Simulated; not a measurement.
# Se2ErRb, PBE: a self-consistent calculation at fixed positions

Program: an electronic-structure code (development build), plane waves with its own PAW datasets. The cell matches entry 4318777 of the Crystallography Open Database, at 0.971 times its volume per atom.

## Input

Lengths are in Å, energies in eV and positions fractional. Keys for the starting density, mixing and convergence are left out.

```yaml
crystal:
  lattice:
    - [4.113216, 0.0, 0.0]
    - [-2.056608, 3.562153, 0.0]
    - [0.0, -2.374765, 7.781326]
  atoms:
    - { symbol: Se, position: [0.2322, 0.4644, 0.6966] }
    - { symbol: Se, position: [0.7678, 0.5356, 0.3034] }
    - { symbol: Er, position: [0.5, 0.0, 0.5] }
    - { symbol: Rb, position: [0.0, 0.0, 0.0] }
kpoints:
  mp_grid: { grid: [5, 5, 3], shift: [0.0, 0.0, 0.5] }
magnetization:
  spin_polarized: false
scf:
  occupations: { method: fermi_dirac }
  lower_state_search: "off"
hamiltonian:
  pseudopotentials: { kind: paw }
  xc: pbe
basis:
  ecutwfc: 420
```

## Result

- Free energy: -26297.7078 eV per cell, -6574.4269 eV per atom (its zero depends on the PAW datasets)
- Energy extrapolated to zero smearing: -26297.4255 eV per cell
- Valence electrons: 63
- k-points at the start of the run: 24
- Spin: not polarised

Electrons near each atom are the smooth valence density's integral over a sphere (radii in Å: Se 1.40, Er 1.40, Rb 1.40). The spheres may overlap, only waves up to 11 Å⁻¹ are summed, and the values aren't ionic charges.

| Atom | Electrons |
|---|---|
| Se 1 | 15.10 |
| Se 2 | 15.10 |
| Er 3 | 19.96 |
| Rb 4 | 7.49 |

Long-wave Fourier components of the smooth valence density, as its integral over the cell times exp(-iG·r), in electrons:

| h k l | d, Å | Re | Im |
|---|---|---|---|
| 0 0 1 | 7.781 | -22.5 | 0.00 |
| 0 0 2 | 3.891 | 2.27 | 0.00 |
| 0 1 -1 | 3.521 | -8.18 | 0.00 |
| 1 0 0 | 3.521 | -8.18 | 0.00 |
| 1 -1 0 | 3.521 | -8.18 | 0.00 |
| 0 1 0 | 3.407 | -2.58 | 0.00 |
| 1 0 -1 | 3.407 | -2.58 | 0.00 |
| 1 -1 1 | 3.407 | -2.58 | 0.00 |
| 0 1 -2 | 3.041 | 38.8 | 0.00 |
| 1 0 1 | 3.041 | 38.8 | 0.00 |
| 1 -1 -1 | 3.041 | 38.8 | 0.00 |
| 0 1 1 | 2.832 | 1.03 | 0.00 |
| 1 0 -2 | 2.832 | 1.03 | 0.00 |
| 1 -1 2 | 2.832 | 1.03 | 0.00 |

This state isn't known to be the ground state.
